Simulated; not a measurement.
# P4As, r2SCANh: a self-consistent calculation at fixed positions

Program: an electronic-structure code (development build), plane waves with its own PAW datasets. The cell is a crystal's, with a point defect. It was generated, and needn't be a real material.

## Input

Lengths are in Å, energies in eV and positions fractional. Keys for the starting density, mixing and convergence are left out.

```yaml
crystal:
  lattice:
    - [3.660076, -0.020915, -0.008623]
    - [1.863096, -5.809297, -0.036487]
    - [0.011386, -0.02688, -4.913012]
  atoms:
    - { symbol: P, position: [0.158856, 0.789736, 0.920054] }
    - { symbol: P, position: [0.383768, 0.180984, 0.389202] }
    - { symbol: P, position: [0.872321, 0.257744, 0.092135] }
    - { symbol: P, position: [0.607708, 0.768075, 0.545953] }
    - { symbol: As, position: [0.4415, 0.445471, 0.734555] }
kpoints:
  mp_grid: { grid: [3, 2, 2], shift: [0, 0, 0] }
magnetization:
  spin_polarized: false
scf:
  occupations: { method: cold, width: 0.041 }
hamiltonian:
  pseudopotentials: { kind: paw }
  xc: r2scanh
basis:
  ecutwfc: 500
```

## Result

The hybrid ran on the mesh above. Its free energy and density were then corrected to a 5×3×4 mesh, by adding the change that an r2SCAN run showed between the two meshes.

- Free energy: -7896.8841 eV per cell, -1579.3768 eV per atom (its zero depends on the PAW datasets)
- Valence electrons: 35
- k-points at the start of the run: 8
- Spin: not polarised

Electrons near each atom are the smooth valence density's integral over a sphere (radii in Å: P 1.39, As 1.40). The spheres may overlap, only waves up to 11 Å⁻¹ are summed, and the values aren't ionic charges.

| Atom | Electrons |
|---|---|
| P 1 | 4.31 |
| P 2 | 4.45 |
| P 3 | 4.44 |
| P 4 | 4.28 |
| As 5 | 14.33 |

Long-wave Fourier components of the smooth valence density, as its integral over the cell times exp(-iG·r), in electrons:

| h k l | d, Å | Re | Im |
|---|---|---|---|
| 0 1 0 | 5.798 | -9.71 | -4.21 |
| 0 0 1 | 4.913 | -1.21 | 11.1 |
| 0 1 1 | 3.769 | -0.54 | -11.1 |
| 0 1 -1 | 3.728 | 1.29 | 10.5 |
| 1 1 0 | 3.502 | 8.38 | 5.45 |
| 1 0 0 | 3.479 | -10.8 | -4.25 |
| 0 2 0 | 2.899 | 2.20 | 6.22 |
| 1 1 1 | 2.862 | -2.94 | 7.49 |
| 1 1 -1 | 2.841 | 9.93 | -8.50 |
| 1 0 1 | 2.841 | 8.19 | -8.76 |
| 1 0 -1 | 2.838 | 0.67 | 8.79 |
| 1 2 0 | 2.673 | -4.91 | -7.30 |
| 1 -1 0 | 2.643 | 8.41 | -0.01 |
| 0 2 1 | 2.509 | -7.10 | 7.29 |

This state isn't known to be the ground state.
